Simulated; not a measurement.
# Er4Ge4Cr2, r2SCAN: a self-consistent calculation at fixed positions

Program: an electronic-structure code (development build), plane waves with its own PAW datasets. The cell is a known structure type with other elements put in, at an estimated volume. It was generated, and needn't be a real material.

## Input

Lengths are in Å, energies in eV and positions fractional. Keys for the starting density, mixing and convergence are left out.

```yaml
crystal:
  lattice:
    - [6.99013887, 0.0, 0.0]
    - [0.0, 6.99013887, 0.0]
    - [0.0, 0.0, 4.27335544]
  atoms:
    - { symbol: Er, position: [0.17662, 0.67662, 0.5] }
    - { symbol: Er, position: [0.32338, 0.17662, 0.5] }
    - { symbol: Er, position: [0.82338, 0.32338, 0.5] }
    - { symbol: Er, position: [0.67662, 0.82338, 0.5] }
    - { symbol: Ge, position: [0.6275, 0.1275, 0.0] }
    - { symbol: Ge, position: [0.8725, 0.6275, 0.0] }
    - { symbol: Ge, position: [0.3725, 0.8725, 0.0] }
    - { symbol: Ge, position: [0.1275, 0.3725, 0.0] }
    - { symbol: Cr, position: [0.0, 0.0, 0.0] }
    - { symbol: Cr, position: [0.5, 0.5, 0.0] }
kpoints:
  mp_grid: { grid: [3, 3, 4], shift: [0.5, 0.5, 0.0] }
magnetization:
  spin_polarized: false
scf:
  occupations: { method: fermi_dirac }
  lower_state_search: standard
hamiltonian:
  pseudopotentials: { kind: paw }
  xc: r2scan
basis:
  ecutwfc: 500
```

## Result

- Free energy: -72366.3572 eV per cell, -7236.6357 eV per atom (its zero depends on the PAW datasets)
- Energy extrapolated to zero smearing: -72365.5047 eV per cell
- Valence electrons: 172
- k-points at the start of the run: 19 (the crystal's symmetry wasn't imposed)
- Spin: not polarised

Electrons near each atom are the smooth valence density's integral over a sphere (radii in Å: Er 1.40, Ge 1.40, Cr 1.40). The spheres may overlap, only waves up to 11 Å⁻¹ are summed, and the values aren't ionic charges.

| Atom | Electrons |
|---|---|
| Er 1 | 19.99 |
| Er 2 | 19.99 |
| Er 3 | 19.99 |
| Er 4 | 19.99 |
| Ge 5 | 13.20 |
| Ge 6 | 13.20 |
| Ge 7 | 13.20 |
| Ge 8 | 13.20 |
| Cr 9 | 12.94 |
| Cr 10 | 12.94 |

Long-wave Fourier components of the smooth valence density, as its integral over the cell times exp(-iG·r), in electrons:

| h k l | d, Å | Re | Im |
|---|---|---|---|
| 1 1 0 | 4.943 | -14.0 | 0.00 |
| 1 -1 0 | 4.943 | -14.0 | 0.00 |
| 0 0 1 | 4.273 | -1.27 | 0.00 |
| 0 2 0 | 3.495 | -19.2 | 0.00 |
| 2 0 0 | 3.495 | -19.2 | 0.00 |
| 1 1 1 | 3.233 | 12.0 | 0.00 |
| 1 1 -1 | 3.233 | 12.0 | 0.00 |
| 1 -1 1 | 3.233 | 12.0 | 0.00 |
| 1 -1 -1 | 3.233 | 12.0 | 0.00 |
| 1 2 0 | 3.126 | -13.9 | 0.00 |
| 1 -2 0 | 3.126 | 13.9 | 0.00 |
| 2 1 0 | 3.126 | 13.9 | 0.00 |
| 2 -1 0 | 3.126 | -13.9 | 0.00 |
| 0 2 1 | 2.705 | 48.7 | 0.00 |

This state isn't known to be the ground state.
